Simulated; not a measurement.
# H2Te6, PBE: a self-consistent calculation at fixed positions

Program: an electronic-structure code (development build), plane waves with its own PAW datasets. The cell is a known structure type with other elements put in, at an estimated volume, with no exact symmetry. It was generated, and needn't be a real material.

## Input

Lengths are in Å, energies in eV and positions fractional. Keys for the starting density, mixing and convergence are left out.

```yaml
crystal:
  lattice:
    - [3.23175883, 5.60128174, 0.00266973]
    - [-3.24359664, 5.60811617, -0.00856732]
    - [0.01029129, -0.00311881, 5.93619233]
  atoms:
    - { symbol: H, position: [0.97083, 0.013205, 0.979976] }
    - { symbol: H, position: [0.025318, 0.001148, 0.520833] }
    - { symbol: Te, position: [0.310178, 0.682001, 0.249559] }
    - { symbol: Te, position: [0.34496, 0.993043, 0.765719] }
    - { symbol: Te, position: [0.003973, 0.31835, 0.243474] }
    - { symbol: Te, position: [0.679137, 0.305732, 0.743107] }
    - { symbol: Te, position: [0.692069, 0.982865, 0.256112] }
    - { symbol: Te, position: [0.999733, 0.677324, 0.737433] }
kpoints:
  mp_grid: { grid: [3, 3, 3], shift: [0.5, 0.0, 0.5] }
magnetization:
  spin_polarized: false
scf:
  occupations: { method: fermi_dirac, width: 0.0251 }
  lower_state_search: "off"
hamiltonian:
  pseudopotentials: { kind: paw }
  xc: pbe
basis:
  ecutwfc: 420
```

## Result

- Free energy: -41905.0027 eV per cell, -5238.1253 eV per atom (its zero depends on the PAW datasets)
- Energy extrapolated to zero smearing: -41904.9944 eV per cell
- Valence electrons: 98
- k-points at the start of the run: 14
- Spin: not polarised

Electrons near each atom are the smooth valence density's integral over a sphere (radii in Å: H 0.66, Te 1.40). The spheres may overlap, only waves up to 11 Å⁻¹ are summed, and the values aren't ionic charges.

| Atom | Electrons |
|---|---|
| H 1 | 0.49 |
| H 2 | 0.48 |
| Te 3 | 13.79 |
| Te 4 | 13.80 |
| Te 5 | 13.81 |
| Te 6 | 13.80 |
| Te 7 | 13.80 |
| Te 8 | 13.80 |

Long-wave Fourier components of the smooth valence density, as its integral over the cell times exp(-iG·r), in electrons:

| h k l | d, Å | Re | Im |
|---|---|---|---|
| 0 0 1 | 5.936 | -0.25 | 0.11 |
| 0 1 0 | 5.612 | 6.73 | 1.39 |
| 1 1 0 | 5.605 | 3.42 | 2.35 |
| 1 0 0 | 5.602 | 5.44 | 0.78 |
| 0 1 -1 | 4.085 | -0.20 | -1.59 |
| 1 0 1 | 4.079 | -1.89 | -4.50 |
| 1 1 -1 | 4.077 | 0.49 | -1.78 |
| 1 1 1 | 4.073 | -1.82 | -3.13 |
| 0 1 1 | 4.071 | 2.33 | -0.03 |
| 1 0 -1 | 4.069 | 0.44 | 1.31 |
| 1 2 0 | 3.239 | -28.3 | -1.43 |
| 1 -1 0 | 3.238 | -29.2 | 2.00 |
| 2 1 0 | 3.233 | -26.6 | 0.90 |
| 0 0 2 | 2.968 | -53.7 | -0.54 |

This state isn't known to be the ground state.
